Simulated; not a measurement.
# Sr2MoCoO6, revPBE: a self-consistent calculation at fixed positions

Program: an electronic-structure code (development build), plane waves with its own PAW datasets. The cell is a known structure type with other elements put in, at an estimated volume. It was generated, and needn't be a real material.

## Input

Lengths are in Å, energies in eV and positions fractional. Keys for the starting density, mixing and convergence are left out.

```yaml
crystal:
  lattice:
    - [-0.001444, 5.511248, 0.0]
    - [5.509932, 0.0, 0.0]
    - [2.754926, 2.754115, -3.919964]
  atoms:
    - { symbol: Sr, position: [0.25154, 0.7515, 0.4998] }
    - { symbol: Sr, position: [0.74846, 0.2485, 0.5002] }
    - { symbol: Mo, position: [0.0, 0.0, 0.0] }
    - { symbol: Co, position: [0.5, 0.5, 0.0] }
    - { symbol: O, position: [0.23148, 0.2408, 0.50606] }
    - { symbol: O, position: [0.76852, 0.7592, 0.49394] }
    - { symbol: O, position: [0.2188, 0.25862, 0.01536] }
    - { symbol: O, position: [0.7812, 0.74138, 0.98464] }
    - { symbol: O, position: [0.26686, 0.77728, 0.0164] }
    - { symbol: O, position: [0.73314, 0.22272, 0.9836] }
kpoints:
  mp_grid: { grid: [4, 4, 5], shift: [0.5, 0.5, 0.0] }
magnetization:
  spin_polarized: true
  magnetic_field: -222.74
scf:
  occupations: { method: fermi_dirac, width: 0.1296 }
hamiltonian:
  pseudopotentials: { kind: paw }
  xc: revpbe
basis:
  ecutwfc: 420
```

## Result

- Free energy: -20607.6862 eV per cell, -2060.7686 eV per atom (its zero depends on the PAW datasets)
- Energy extrapolated to zero smearing: -20607.5864 eV per cell
- Valence electrons: 87
- k-points at the start of the run: 40
- Spin: collinear
- Total spin moment of the cell: about -2.9 μB

Electrons near each atom are the smooth valence density's integral over a sphere (radii in Å: Sr 1.40, Mo 1.40, Co 1.39, O 0.95). The spheres may overlap, only waves up to 11 Å⁻¹ are summed, and the values aren't ionic charges. The spin moments are the program's own, from other spheres that don't overlap.

| Atom | Electrons | Spin moment, μB |
|---|---|---|
| Sr 1 | 8.07 | 0.00 |
| Sr 2 | 8.07 | 0.00 |
| Mo 3 | 13.76 | 0.07 |
| Co 4 | 17.13 | -2.42 |
| O 5 | 5.75 | -0.07 |
| O 6 | 5.75 | -0.07 |
| O 7 | 5.75 | -0.07 |
| O 8 | 5.75 | -0.07 |
| O 9 | 5.76 | -0.07 |
| O 10 | 5.76 | -0.07 |

Long-wave Fourier components of the smooth valence density, as the integral over the cell of the density times exp(-iG·r), in electrons:

| h k l | d, Å | Re | Im |
|---|---|---|---|
| 1 0 0 | 4.510 | -2.19 | 0.00 |
| 0 1 1 | 4.508 | -3.29 | 0.00 |
| 1 0 1 | 4.508 | -6.17 | 0.00 |
| 0 1 0 | 4.508 | -2.26 | 0.00 |
| 0 0 1 | 3.920 | 21.3 | 0.00 |
| 1 -1 0 | 3.897 | 21.1 | 0.00 |
| 1 1 1 | 3.896 | 20.6 | 0.00 |
| 1 -1 -1 | 2.764 | 18.3 | 0.00 |
| 1 1 0 | 2.764 | 18.5 | 0.00 |
| 1 -1 1 | 2.763 | 18.5 | 0.00 |
| 1 1 2 | 2.763 | 17.7 | 0.00 |
| 2 0 1 | 2.756 | 19.2 | 0.00 |
| 0 2 1 | 2.755 | 19.6 | 0.00 |
| 1 0 -1 | 2.362 | -4.19 | 0.00 |

This state isn't known to be the ground state.
